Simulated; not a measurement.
# Co2VGa, PBE: a self-consistent calculation at fixed positions

Program: an electronic-structure code (development build), plane waves with its own PAW datasets. The cell matches entry 1524871 of the Crystallography Open Database, at 1.011 times its volume per atom.

## Input

Lengths are in Å, energies in eV and positions fractional. Keys for the starting density, mixing and convergence are left out.

```yaml
crystal:
  lattice:
    - [0.0, 2.901354, 2.901354]
    - [2.901354, 0.0, 2.901354]
    - [2.901354, 2.901354, 0.0]
  atoms:
    - { symbol: Co, position: [0.25, 0.25, 0.25] }
    - { symbol: Co, position: [0.75, 0.75, 0.75] }
    - { symbol: V, position: [0.5, 0.5, 0.5] }
    - { symbol: Ga, position: [0.0, 0.0, 0.0] }
kpoints:
  mp_grid: { grid: [5, 5, 5], shift: [0.0, 0.0, 0.0] }
magnetization:
  spin_polarized: false
scf:
  occupations: { method: fermi_dirac, width: 0.0532 }
  lower_state_search: "off"
hamiltonian:
  pseudopotentials: { kind: paw }
  xc: pbe
basis:
  ecutwfc: 420
```

## Result

- Free energy: -16948.7210 eV per cell, -4237.1803 eV per atom (its zero depends on the PAW datasets)
- Energy extrapolated to zero smearing: -16948.6825 eV per cell
- Valence electrons: 60
- k-points at the start of the run: 10
- Spin: not polarised

Electrons near each atom are the smooth valence density's integral over a sphere (radii in Å: Co 1.39, V 1.40, Ga 1.40). The spheres may overlap, only waves up to 11 Å⁻¹ are summed, and the values aren't ionic charges.

| Atom | Electrons |
|---|---|
| Co 1 | 16.84 |
| Co 2 | 16.84 |
| V 3 | 12.28 |
| Ga 4 | 12.40 |

Long-wave Fourier components of the smooth valence density, as its integral over the cell times exp(-iG·r), in electrons:

| h k l | d, Å | Re | Im |
|---|---|---|---|
| 1 1 1 | 3.350 | 0.66 | 0.00 |
| 0 0 1 | 3.350 | 0.66 | 0.00 |
| 0 1 0 | 3.350 | 0.66 | 0.00 |
| 1 0 0 | 3.350 | 0.66 | 0.00 |
| 0 1 1 | 2.901 | -7.79 | 0.00 |
| 1 0 1 | 2.901 | -7.79 | 0.00 |
| 1 1 0 | 2.901 | -7.79 | 0.00 |
| 0 1 -1 | 2.052 | 32.4 | 0.00 |
| 1 0 -1 | 2.052 | 32.4 | 0.00 |
| 1 1 2 | 2.052 | 32.4 | 0.00 |
| 1 2 1 | 2.052 | 32.4 | 0.00 |
| 1 -1 0 | 2.052 | 32.4 | 0.00 |
| 2 1 1 | 2.052 | 32.4 | 0.00 |
| 0 1 2 | 1.750 | 1.45 | 0.00 |

This state isn't known to be the ground state.
